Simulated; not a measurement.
# S8C5Cs, RPBE: a self-consistent calculation at fixed positions

Program: an electronic-structure code (development build), plane waves with its own PAW datasets. The cell is a slab in vacuum. It was generated, and needn't be a real material.

## Input

Lengths are in Å, energies in eV and positions fractional. Keys for the starting density, mixing and convergence are left out.

```yaml
crystal:
  lattice:
    - [8.449107, 0.0, 0.0]
    - [2.224408, -8.741558, 0.0]
    - [0.0, 0.0, 14.923446]
  atoms:
    - { symbol: S, position: [0.824245, 0.499137, 0.022218] }
    - { symbol: S, position: [0.134758, 0.583959, 0.164324] }
    - { symbol: C, position: [0.945888, 0.059705, 0.125205] }
    - { symbol: C, position: [0.320555, 0.590348, 0.031209] }
    - { symbol: C, position: [0.613194, 0.485554, 0.17667] }
    - { symbol: S, position: [0.839031, 0.223832, 0.214038] }
    - { symbol: S, position: [0.192221, 0.884226, 0.016179] }
    - { symbol: C, position: [0.966527, 0.703533, 0.012646] }
    - { symbol: C, position: [0.034168, 0.384188, 0.186296] }
    - { symbol: Cs, position: [0.489625, 0.078214, 0.215191] }
    - { symbol: S, position: [0.506723, 0.328804, 0.07619] }
    - { symbol: S, position: [0.481842, 0.714252, 0.135705] }
    - { symbol: S, position: [0.200177, 0.183599, 0.0882] }
    - { symbol: S, position: [0.806998, 0.840723, 0.122831] }
kpoints:
  mp_grid: { grid: [3, 2, 1], shift: [0.5, 0.0, 0.0] }
magnetization:
  spin_polarized: false
scf:
  occupations: { method: fermi_dirac }
  lower_state_search: "off"
hamiltonian:
  pseudopotentials: { kind: paw }
  xc: rpbe
basis:
  ecutwfc: 420
```

## Result

- Free energy: -14155.6976 eV per cell, -1011.1213 eV per atom (its zero depends on the PAW datasets)
- Energy extrapolated to zero smearing: -14155.4376 eV per cell
- Valence electrons: 77
- k-points at the start of the run: 4
- Spin: not polarised

Electrons near each atom are the smooth valence density's integral over a sphere (radii in Å: S 1.32, C 1.06, Cs 1.40). The spheres may overlap, only waves up to 11 Å⁻¹ are summed, and the values aren't ionic charges.

| Atom | Electrons |
|---|---|
| S 1 | 4.79 |
| S 2 | 4.90 |
| C 3 | 3.05 |
| C 4 | 2.89 |
| C 5 | 3.00 |
| S 6 | 5.03 |
| S 7 | 4.79 |
| C 8 | 2.92 |
| C 9 | 2.98 |
| Cs 10 | 6.73 |
| S 11 | 4.91 |
| S 12 | 4.94 |
| S 13 | 4.88 |
| S 14 | 4.91 |

Long-wave Fourier components of the smooth valence density, as its integral over the cell times exp(-iG·r), in electrons:

| h k l | d, Å | Re | Im |
|---|---|---|---|
| 0 0 1 | 14.923 | 49.5 | -45.2 |
| 0 1 0 | 8.742 | -4.31 | -1.17 |
| 1 0 0 | 8.188 | 2.43 | -0.33 |
| 0 1 1 | 7.543 | -11.6 | 4.54 |
| 0 1 -1 | 7.543 | 0.86 | 4.36 |
| 0 0 2 | 7.462 | 3.33 | -42.8 |
| 1 0 1 | 7.179 | 6.83 | -1.32 |
| 1 0 -1 | 7.179 | 1.30 | -4.84 |
| 1 1 0 | 6.883 | 1.76 | 0.23 |
| 1 1 1 | 6.250 | 3.94 | 0.97 |
| 1 1 -1 | 6.250 | 2.30 | -1.26 |
| 0 1 2 | 5.675 | -6.14 | 12.9 |
| 0 1 -2 | 5.675 | -3.66 | 7.84 |
| 1 0 2 | 5.515 | 5.33 | -6.20 |

This state isn't known to be the ground state.
